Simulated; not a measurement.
# Ir3GaSi2, a composed functional: a self-consistent calculation at fixed positions

Program: an electronic-structure code (development build), plane waves with its own PAW datasets. The cell is a known structure type with other elements put in, at an estimated volume. It was generated, and needn't be a real material.

## Input

Lengths are in Å, energies in eV and positions fractional. Keys for the starting density, mixing and convergence are left out.

```yaml
crystal:
  lattice:
    - [2.851205, 4.938432, 0.0]
    - [-2.851205, 4.938432, 0.0]
    - [0.0, 0.0, 3.378538]
  atoms:
    - { symbol: Ir, position: [0.5, 0.5, 0.5] }
    - { symbol: Ir, position: [0.5, 0.0, 0.5] }
    - { symbol: Ir, position: [0.0, 0.5, 0.5] }
    - { symbol: Ga, position: [0.0, 0.0, 0.0] }
    - { symbol: Si, position: [0.3333, 0.3334, 0.0] }
    - { symbol: Si, position: [0.6666, 0.6667, 0.0] }
kpoints:
  mp_grid: { grid: [2, 2, 4], shift: [0, 0, 0] }
magnetization:
  spin_polarized: false
scf:
  occupations: { method: fermi_dirac }
hamiltonian:
  pseudopotentials: { kind: paw }
  xc:
    exchange: hjs_pbesol
    correlation: pbesol
    exx: { coeff: 0.186, omega: 0.161 }
basis:
  ecutwfc: 420
```

## Result

The hybrid ran on the mesh above. Its free energy and density were then corrected to a 4×4×5 mesh, by adding the change that a PBEsol run showed between the two meshes.

- Free energy: -40482.0824 eV per cell, -6747.0137 eV per atom (its zero depends on the PAW datasets)
- Valence electrons: 72
- k-points at the start of the run: 9
- Spin: not polarised

Electrons near each atom are the smooth valence density's integral over a sphere (radii in Å: Ir 1.40, Ga 1.40, Si 1.40). The spheres may overlap, only waves up to 11 Å⁻¹ are summed, and the values aren't ionic charges.

| Atom | Electrons |
|---|---|
| Ir 1 | 16.33 |
| Ir 2 | 16.33 |
| Ir 3 | 16.33 |
| Ga 4 | 11.52 |
| Si 5 | 4.41 |
| Si 6 | 4.41 |

Long-wave Fourier components of the smooth valence density, as its integral over the cell times exp(-iG·r), in electrons:

| h k l | d, Å | Re | Im |
|---|---|---|---|
| 1 1 0 | 4.938 | -5.18 | 0.00 |
| 0 1 0 | 4.938 | -5.19 | 0.00 |
| 1 0 0 | 4.938 | -5.19 | 0.00 |
| 0 0 1 | 3.378 | -20.8 | 0.00 |
| 1 2 0 | 2.851 | 0.97 | 0.00 |
| 2 1 0 | 2.851 | 0.97 | 0.00 |
| 1 -1 0 | 2.851 | 0.97 | 0.00 |
| 1 1 1 | 2.788 | 17.0 | 0.00 |
| 1 1 -1 | 2.788 | 17.0 | 0.00 |
| 0 1 1 | 2.788 | 17.0 | 0.00 |
| 0 1 -1 | 2.788 | 17.0 | 0.00 |
| 1 0 1 | 2.788 | 17.0 | 0.00 |
| 1 0 -1 | 2.788 | 17.0 | 0.00 |
| 2 2 0 | 2.469 | 31.4 | 0.00 |

This state isn't known to be the ground state.
